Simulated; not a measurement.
# Al2F6, a composed functional: a self-consistent calculation at fixed positions

Program: an electronic-structure code (development build), plane waves with its own PAW datasets. The cell matches entry 1535571 of the Crystallography Open Database, at 1.048 times its volume per atom.

## Input

Lengths are in Å, energies in eV and positions fractional. Keys for the starting density, mixing and convergence are left out.

```yaml
crystal:
  lattice:
    - [2.50183, 4.333295, 0.0]
    - [-2.50183, 4.333295, 0.0]
    - [0.0, -2.888863, 4.215157]
  atoms:
    - { symbol: Al, position: [0.0, 0.0, 0.0] }
    - { symbol: F, position: [0.1752, 0.3241, 0.249] }
    - { symbol: F, position: [0.7497, 0.1752, 0.249] }
    - { symbol: F, position: [0.3241, 0.7497, 0.249] }
    - { symbol: F, position: [0.8248, 0.6759, 0.751] }
    - { symbol: F, position: [0.2503, 0.8248, 0.751] }
    - { symbol: F, position: [0.6759, 0.2503, 0.751] }
    - { symbol: Al, position: [0.5, 0.5, 0.5] }
kpoints:
  mp_grid: { grid: [5, 5, 4], shift: [0.0, 0.0, 0.5] }
magnetization:
  spin_polarized: false
scf:
  occupations: { method: fermi_dirac }
  lower_state_search: "off"
hamiltonian:
  pseudopotentials: { kind: paw }
  xc: { exchange: { pbe: 0.68, b88: 0.32 }, correlation: pbe }
basis:
  ecutwfc: 420
```

## Result

- Free energy: -5941.1099 eV per cell, -742.6387 eV per atom (its zero depends on the PAW datasets)
- Energy extrapolated to zero smearing: -5941.1099 eV per cell
- Valence electrons: 48
- k-points at the start of the run: 50
- Spin: not polarised

Electrons near each atom are the smooth valence density's integral over a sphere (radii in Å: Al 1.40, F 0.96). The spheres may overlap, only waves up to 11 Å⁻¹ are summed, and the values aren't ionic charges.

| Atom | Electrons |
|---|---|
| Al 1 | 4.32 |
| F 2 | 6.82 |
| F 3 | 6.82 |
| F 4 | 6.82 |
| F 5 | 6.82 |
| F 6 | 6.82 |
| F 7 | 6.82 |
| Al 8 | 4.24 |

Long-wave Fourier components of the smooth valence density, as the integral over the cell of the density times exp(-iG·r), in electrons:

| h k l | d, Å | Re | Im |
|---|---|---|---|
| 0 0 1 | 4.215 | 0.24 | 0.00 |
| 0 1 0 | 4.099 | 0.03 | 0.00 |
| 1 0 0 | 4.099 | 0.03 | 0.00 |
| 1 1 -1 | 4.099 | 0.03 | 0.00 |
| 0 1 -1 | 3.574 | 10.6 | 0.00 |
| 1 0 -1 | 3.574 | 10.6 | 0.00 |
| 1 1 0 | 3.574 | 10.6 | 0.00 |
| 0 1 1 | 2.554 | -7.60 | 0.00 |
| 1 0 1 | 2.554 | -7.60 | 0.00 |
| 1 1 -2 | 2.554 | -7.60 | 0.00 |
| 1 2 -1 | 2.502 | -11.5 | 0.00 |
| 1 -1 0 | 2.502 | -11.5 | 0.00 |
| 2 1 -1 | 2.502 | -11.5 | 0.00 |
| 1 1 1 | 2.184 | 0.07 | 0.00 |

This state isn't known to be the ground state.
